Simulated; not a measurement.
# I4Cu2Hg, PBE: a self-consistent calculation at fixed positions

Program: an electronic-structure code (development build), plane waves with its own PAW datasets. The cell is strained, with displaced atoms. It was generated, and needn't be a real material.

## Input

Lengths are in Å, energies in eV and positions fractional. Keys for the starting density, mixing and convergence are left out.

```yaml
crystal:
  lattice:
    - [0.022885, 6.09715, 0.062965]
    - [5.979168, 0.022885, -0.010381]
    - [3.011457, 2.996748, -6.088658]
  atoms:
    - { symbol: I, position: [0.391212, 0.387094, 0.74484] }
    - { symbol: I, position: [0.580774, 0.137646, 0.270599] }
    - { symbol: I, position: [0.838812, 0.835737, 0.762843] }
    - { symbol: I, position: [0.100901, 0.613998, 0.288448] }
    - { symbol: Cu, position: [0.780856, 0.303697, 0.46617] }
    - { symbol: Cu, position: [0.261193, 0.770106, 0.506847] }
    - { symbol: Hg, position: [0.976236, 0.009404, 0.051926] }
kpoints:
  mp_grid: { grid: [3, 4, 3], shift: [0.0, 0.0, 0.0] }
magnetization:
  spin_polarized: false
scf:
  occupations: { method: fermi_dirac, width: 0.044 }
  lower_state_search: "off"
hamiltonian:
  pseudopotentials: { kind: paw }
  xc: pbe
basis:
  ecutwfc: 420
```

## Result

- Free energy: -57116.0500 eV per cell, -8159.4357 eV per atom (its zero depends on the PAW datasets)
- Energy extrapolated to zero smearing: -57116.0500 eV per cell
- Valence electrons: 126
- k-points at the start of the run: 19
- Spin: not polarised

Electrons near each atom are the smooth valence density's integral over a sphere (radii in Å: I 1.40, Cu 1.40, Hg 1.40). The spheres may overlap, only waves up to 11 Å⁻¹ are summed, and the values aren't ionic charges.

| Atom | Electrons |
|---|---|
| I 1 | 15.14 |
| I 2 | 15.19 |
| I 3 | 15.08 |
| I 4 | 15.30 |
| Cu 5 | 18.66 |
| Cu 6 | 18.56 |
| Hg 7 | 18.63 |

Long-wave Fourier components of the smooth valence density, as the integral over the cell of the density times exp(-iG·r), in electrons:

| h k l | d, Å | Re | Im |
|---|---|---|---|
| 0 0 1 | 6.114 | -22.9 | -7.96 |
| 1 0 0 | 5.501 | 14.5 | 3.86 |
| 1 0 1 | 5.411 | 14.4 | -3.00 |
| 0 1 1 | 5.379 | 12.6 | -8.02 |
| 0 1 0 | 5.364 | 8.38 | 1.35 |
| 1 1 1 | 4.285 | -15.5 | 3.02 |
| 1 -1 0 | 4.252 | -16.6 | -6.16 |
| 1 1 0 | 3.529 | 34.7 | 34.2 |
| 1 -1 -1 | 3.519 | 52.0 | -36.2 |
| 1 1 2 | 3.489 | 40.7 | -57.7 |
| 1 -1 1 | 3.464 | 44.0 | 48.7 |
| 1 0 -1 | 3.421 | 9.76 | 11.2 |
| 0 1 2 | 3.373 | 14.8 | -10.2 |
| 0 1 -1 | 3.362 | 25.1 | 3.43 |

This state isn't known to be the ground state.
